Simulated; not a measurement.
# H2SrK2, Hartree-Fock: a self-consistent calculation at fixed positions

Program: an electronic-structure code (development build), plane waves with its own PAW datasets. The cell is a known structure type with other elements put in, then strained and with its atoms displaced. It was generated, and needn't be a real material.

## Input

Lengths are in Å, energies in eV and positions fractional. Keys for the starting density, mixing and convergence are left out.

```yaml
crystal:
  lattice:
    - [2.605651, 4.612417, -0.047468]
    - [-2.576782, 4.59575, -0.037954]
    - [-0.010292, -0.053353, 5.623161]
  atoms:
    - { symbol: H, position: [0.338811, 0.332614, 0.136657] }
    - { symbol: H, position: [0.657441, 0.643278, 0.875262] }
    - { symbol: Sr, position: [0.020029, 0.972989, 0.986649] }
    - { symbol: K, position: [0.312236, 0.349108, 0.470689] }
    - { symbol: K, position: [0.667966, 0.661672, 0.505959] }
kpoints:
  mp_grid: { grid: [2, 2, 2], shift: [0, 0, 0] }
magnetization:
  spin_polarized: false
scf:
  occupations: { method: fermi_dirac }
hamiltonian:
  pseudopotentials: { kind: paw }
  xc: hf
basis:
  ecutwfc: 420
```

## Result

The hybrid ran on the mesh above. Its free energy and density were then corrected to a 4×4×3 mesh, by adding the change that a PBE run showed between the two meshes.

- Free energy: -6574.7699 eV per cell, -1314.9540 eV per atom (its zero depends on the PAW datasets)
- Valence electrons: 30
- k-points at the start of the run: 8
- Spin: not polarised

Electrons near each atom are the smooth valence density's integral over a sphere (radii in Å: H 0.66, Sr 1.40, K 1.40). The spheres may overlap, only waves up to 11 Å⁻¹ are summed, and the values aren't ionic charges.

| Atom | Electrons |
|---|---|
| H 1 | 0.67 |
| H 2 | 0.65 |
| Sr 3 | 7.84 |
| K 4 | 7.97 |
| K 5 | 7.92 |

Long-wave Fourier components of the smooth valence density, as its integral over the cell times exp(-iG·r), in electrons:

| h k l | d, Å | Re | Im |
|---|---|---|---|
| 0 0 1 | 5.622 | -5.85 | -0.51 |
| 1 1 0 | 4.603 | -0.54 | 0.04 |
| 1 0 0 | 4.528 | -0.05 | -1.19 |
| 0 1 0 | 4.504 | -1.69 | 1.25 |
| 1 1 -1 | 3.595 | 7.97 | -0.66 |
| 1 0 -1 | 3.548 | 11.5 | -1.18 |
| 1 1 1 | 3.530 | 12.6 | 1.41 |
| 0 1 -1 | 3.526 | 12.7 | -0.29 |
| 1 0 1 | 3.506 | 6.85 | 0.30 |
| 0 1 1 | 3.505 | 8.12 | 1.44 |
| 0 0 2 | 2.811 | 13.7 | 2.05 |
| 2 1 0 | 2.648 | 14.5 | 0.64 |
| 1 2 0 | 2.633 | 14.3 | 1.04 |
| 1 -1 0 | 2.591 | 13.9 | -0.39 |

This state isn't known to be the ground state.
